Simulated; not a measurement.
# Ni4Sn4F24, r2SCAN +U: a self-consistent calculation at fixed positions

Program: an electronic-structure code (development build), plane waves with its own PAW datasets. The cell is a slab in vacuum. It was generated, and needn't be a real material.

## Input

Lengths are in Å, energies in eV and positions fractional. Keys for the starting density, mixing and convergence are left out.

```yaml
crystal:
  lattice:
    - [5.107177, 0.0, 0.0]
    - [-0.125808, -7.360749, 0.0]
    - [0.0, 0.0, 21.566199]
  atoms:
    - { symbol: Ni, position: [0.022965, 0.582233, 0.019393] }
    - { symbol: Ni, position: [0.528884, 0.048719, 0.144276] }
    - { symbol: Ni, position: [0.046988, 0.54755, 0.268434] }
    - { symbol: Ni, position: [0.572974, 0.989731, 0.394839] }
    - { symbol: Sn, position: [0.103439, 0.09526, 0.022843] }
    - { symbol: Sn, position: [0.552219, 0.571816, 0.143481] }
    - { symbol: Sn, position: [0.093303, 0.013659, 0.266842] }
    - { symbol: Sn, position: [0.528054, 0.505238, 0.395789] }
    - { symbol: F, position: [0.95321, 0.162901, 0.096832] }
    - { symbol: F, position: [0.491074, 0.648358, 0.22314] }
    - { symbol: F, position: [0.971454, 0.070549, 0.359881] }
    - { symbol: F, position: [0.408871, 0.572896, 0.461051] }
    - { symbol: F, position: [0.381047, 0.910965, 0.051208] }
    - { symbol: F, position: [0.850594, 0.432328, 0.177968] }
    - { symbol: F, position: [0.408233, 0.871132, 0.302811] }
    - { symbol: F, position: [0.853303, 0.32137, 0.410107] }
    - { symbol: F, position: [0.885929, 0.829514, 0.025878] }
    - { symbol: F, position: [0.373345, 0.334063, 0.15163] }
    - { symbol: F, position: [0.917806, 0.812753, 0.270621] }
    - { symbol: F, position: [0.405313, 0.285388, 0.403765] }
    - { symbol: F, position: [0.707869, 0.498286, 0.056686] }
    - { symbol: F, position: [0.178297, 0.955702, 0.185331] }
    - { symbol: F, position: [0.678971, 0.411595, 0.300706] }
    - { symbol: F, position: [0.144225, 0.899485, 0.449073] }
    - { symbol: F, position: [0.280782, 0.700988, 0.108348] }
    - { symbol: F, position: [0.753481, 0.130749, 0.242604] }
    - { symbol: F, position: [0.247406, 0.621504, 0.355009] }
    - { symbol: F, position: [0.674307, 0.093723, 0.472832] }
    - { symbol: F, position: [0.34874, 0.295109, 0.004625] }
    - { symbol: F, position: [0.772164, 0.803193, 0.136979] }
    - { symbol: F, position: [0.258631, 0.238639, 0.255673] }
    - { symbol: F, position: [0.777273, 0.699638, 0.389851] }
kpoints:
  mp_grid: { grid: [4, 3, 1], shift: [0.0, 0.0, 0.0] }
magnetization:
  spin_polarized: false
scf:
  occupations: { method: gaussian, width: 0.0278 }
  lower_state_search: "off"
hamiltonian:
  pseudopotentials: { kind: paw }
  xc: r2scan
  hubbard:
    projectors: all-electron-ortho-atomic
    sites: [{ species: Ni, l: d, u: 7.66, j: 0.55 }]
basis:
  ecutwfc: 500
```

## Result

- Free energy: -66940.0099 eV per cell, -2091.8753 eV per atom (its zero depends on the PAW datasets)
- Energy extrapolated to zero smearing: -66940.0001 eV per cell
- Valence electrons: 296
- k-points at the start of the run: 7
- Spin: not polarised

Electrons near each atom are the smooth valence density's integral over a sphere (radii in Å: Ni 1.38, Sn 1.40, F 0.96). The spheres may overlap, only waves up to 11 Å⁻¹ are summed, and the values aren't ionic charges.

| Atom | Electrons |
|---|---|
| Ni 1 | 17.09 |
| Ni 2 | 16.61 |
| Ni 3 | 16.60 |
| Ni 4 | 16.78 |
| Sn 5 | 12.58 |
| Sn 6 | 13.13 |
| Sn 7 | 13.56 |
| Sn 8 | 14.40 |
| F 9 | 6.77 |
| F 10 | 6.80 |
| F 11 | 6.64 |
| F 12 | 7.00 |
| F 13 | 6.70 |
| F 14 | 6.71 |
| F 15 | 6.71 |
| F 16 | 6.55 |
| F 17 | 6.68 |
| F 18 | 6.73 |
| F 19 | 6.92 |
| F 20 | 6.88 |
| F 21 | 6.74 |
| F 22 | 6.82 |
| F 23 | 6.64 |
| F 24 | 6.41 |
| F 25 | 6.80 |
| F 26 | 6.71 |
| F 27 | 6.77 |
| F 28 | 6.52 |
| F 29 | 6.71 |
| F 30 | 6.72 |
| F 31 | 6.78 |
| F 32 | 6.75 |

Eigenvalues of the Hubbard occupation matrices (for one spin):

- Ni 1 3d: 0.30 0.99 1.00 1.00 1.00
- Ni 2 3d: 0.16 1.00 1.00 1.00 1.00
- Ni 3 3d: 0.13 1.00 1.00 1.00 1.00
- Ni 4 3d: 0.16 1.00 1.00 1.00 1.00

Long-wave Fourier components of the smooth valence density, as the integral over the cell of the density times exp(-iG·r), in electrons:

| h k l | d, Å | Re | Im |
|---|---|---|---|
| 0 0 1 | 21.566 | 24.5 | -187 |
| 0 0 2 | 10.783 | -0.16 | 0.60 |
| 0 1 0 | 7.361 | 4.50 | 10.3 |
| 0 0 3 | 7.189 | 24.4 | -57.2 |
| 0 1 1 | 6.966 | 3.54 | 0.95 |
| 0 1 -1 | 6.966 | -12.0 | 8.08 |
| 0 1 2 | 6.079 | 2.87 | -3.89 |
| 0 1 -2 | 6.079 | -2.98 | 0.89 |
| 0 0 4 | 5.391 | 1.59 | 5.15 |
| 0 1 3 | 5.143 | -6.87 | 1.16 |
| 0 1 -3 | 5.143 | -12.1 | 11.0 |
| 1 0 0 | 5.106 | -7.08 | -1.63 |
| 1 0 1 | 4.969 | 27.9 | -4.33 |
| 1 0 -1 | 4.969 | 24.4 | -21.4 |

This state isn't known to be the ground state. Spin polarisation was switched off, and a magnetic state may lie much lower.
